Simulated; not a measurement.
# IAgNa2, PBE: a self-consistent calculation at fixed positions

Program: an electronic-structure code (development build), plane waves with its own PAW datasets. The cell is a known structure type with other elements put in, then strained and with its atoms displaced. It was generated, and needn't be a real material.

## Input

Lengths are in Å, energies in eV and positions fractional. Keys for the starting density, mixing and convergence are left out.

```yaml
crystal:
  lattice:
    - [4.174613, -0.074782, 0.053383]
    - [-2.15207, 3.766187, -0.011238]
    - [-2.022147, 1.309316, 6.605772]
  atoms:
    - { symbol: I, position: [0.528989, 0.493914, 0.51348] }
    - { symbol: Ag, position: [0.012598, 0.049093, 0.065908] }
    - { symbol: Na, position: [0.308052, 0.806796, 0.726731] }
    - { symbol: Na, position: [0.792765, 0.284325, 0.245689] }
kpoints:
  mp_grid: { grid: [5, 5, 3], shift: [0.0, 0.0, 0.0] }
magnetization:
  spin_polarized: false
scf:
  occupations: { method: fermi_dirac }
  lower_state_search: "off"
hamiltonian:
  pseudopotentials: { kind: paw }
  xc: pbe
basis:
  ecutwfc: 420
```

## Result

- Free energy: -18077.2818 eV per cell, -4519.3204 eV per atom (its zero depends on the PAW datasets)
- Energy extrapolated to zero smearing: -18077.2812 eV per cell
- Valence electrons: 54
- k-points at the start of the run: 38
- Spin: not polarised

Electrons near each atom are the smooth valence density's integral over a sphere (radii in Å: I 1.40, Ag 1.40, Na 1.40). The spheres may overlap, only waves up to 11 Å⁻¹ are summed, and the values aren't ionic charges.

| Atom | Electrons |
|---|---|
| I 1 | 15.23 |
| Ag 2 | 18.04 |
| Na 3 | 8.37 |
| Na 4 | 8.47 |

Long-wave Fourier components of the smooth valence density, as its integral over the cell times exp(-iG·r), in electrons:

| h k l | d, Å | Re | Im |
|---|---|---|---|
| 0 0 1 | 6.625 | -0.04 | -5.81 |
| 0 1 0 | 3.657 | 2.83 | -5.12 |
| 1 -1 -1 | 3.622 | 0.30 | 10.1 |
| 1 0 0 | 3.546 | 2.03 | 1.19 |
| 0 1 1 | 3.500 | 8.18 | -7.02 |
| 1 -1 0 | 3.486 | 10.7 | 1.10 |
| 1 0 -1 | 3.345 | 11.2 | 8.84 |
| 0 0 2 | 3.313 | 6.54 | -14.2 |
| 0 1 -1 | 2.968 | 34.7 | -2.22 |
| 1 0 1 | 2.946 | 33.4 | -11.6 |
| 1 -1 -2 | 2.940 | 28.9 | 7.70 |
| 1 -1 1 | 2.732 | 3.77 | 0.71 |
| 0 1 2 | 2.732 | -3.65 | -9.53 |
| 1 0 -2 | 2.628 | 1.23 | 6.86 |

This state isn't known to be the ground state.
